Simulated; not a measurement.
# Ge2Zn2Na4, r2SCAN0: a self-consistent calculation at fixed positions

Program: an electronic-structure code (development build), plane waves with its own PAW datasets. The cell is strained, with displaced atoms. It was generated, and needn't be a real material.

## Input

Lengths are in Å, energies in eV and positions fractional. Keys for the starting density, mixing and convergence are left out.

```yaml
crystal:
  lattice:
    - [4.677247, 3.991927, 0.049522]
    - [4.458164, -3.720511, 0.010703]
    - [-0.036036, -0.028776, -5.40593]
  atoms:
    - { symbol: Ge, position: [0.790603, 0.225717, 0.767775] }
    - { symbol: Ge, position: [0.22688, 0.73638, 0.277] }
    - { symbol: Zn, position: [0.529996, 0.467222, 0.021275] }
    - { symbol: Zn, position: [0.498834, 0.488704, 0.493024] }
    - { symbol: Na, position: [0.271063, 0.070968, 0.758483] }
    - { symbol: Na, position: [0.671111, 0.959737, 0.241413] }
    - { symbol: Na, position: [0.007876, 0.287113, 0.241578] }
    - { symbol: Na, position: [0.981918, 0.680844, 0.734315] }
kpoints:
  mp_grid: { grid: [2, 2, 2], shift: [0, 0, 0] }
magnetization:
  spin_polarized: false
scf:
  occupations: { method: fermi_dirac }
hamiltonian:
  pseudopotentials: { kind: paw }
  xc: r2scan0
basis:
  ecutwfc: 500
```

## Result

The hybrid ran on the mesh above. Its free energy and density were then corrected to a 3×3×4 mesh, by adding the change that an r2SCAN run showed between the two meshes.

- Free energy: -21206.6781 eV per cell, -2650.8348 eV per atom (its zero depends on the PAW datasets)
- Valence electrons: 88
- k-points at the start of the run: 8
- Spin: not polarised

Electrons near each atom are the smooth valence density's integral over a sphere (radii in Å: Ge 1.40, Zn 1.40, Na 1.40). The spheres may overlap, only waves up to 11 Å⁻¹ are summed, and the values aren't ionic charges.

| Atom | Electrons |
|---|---|
| Ge 1 | 12.93 |
| Ge 2 | 12.91 |
| Zn 3 | 11.23 |
| Zn 4 | 11.28 |
| Na 5 | 8.23 |
| Na 6 | 8.24 |
| Na 7 | 8.30 |
| Na 8 | 8.26 |

Long-wave Fourier components of the smooth valence density, as its integral over the cell times exp(-iG·r), in electrons:

| h k l | d, Å | Re | Im |
|---|---|---|---|
| 1 0 0 | 6.061 | -5.17 | 1.30 |
| 0 1 0 | 5.724 | -10.6 | -4.82 |
| 0 0 1 | 5.405 | -0.30 | -1.77 |
| 1 1 0 | 4.562 | 27.9 | 0.85 |
| 1 0 -1 | 4.067 | 8.90 | -0.54 |
| 1 0 1 | 4.002 | -9.32 | 10.2 |
| 0 1 -1 | 3.932 | -11.3 | -7.95 |
| 0 1 1 | 3.929 | 14.5 | -3.02 |
| 1 -1 0 | 3.851 | -6.30 | -0.09 |
| 1 1 -1 | 3.508 | -2.61 | 0.00 |
| 1 1 1 | 3.464 | 0.99 | -4.11 |
| 1 -1 -1 | 3.151 | -21.0 | -3.32 |
| 1 -1 1 | 3.122 | 21.2 | 0.80 |
| 2 0 0 | 3.031 | 1.66 | -4.03 |

This state isn't known to be the ground state.
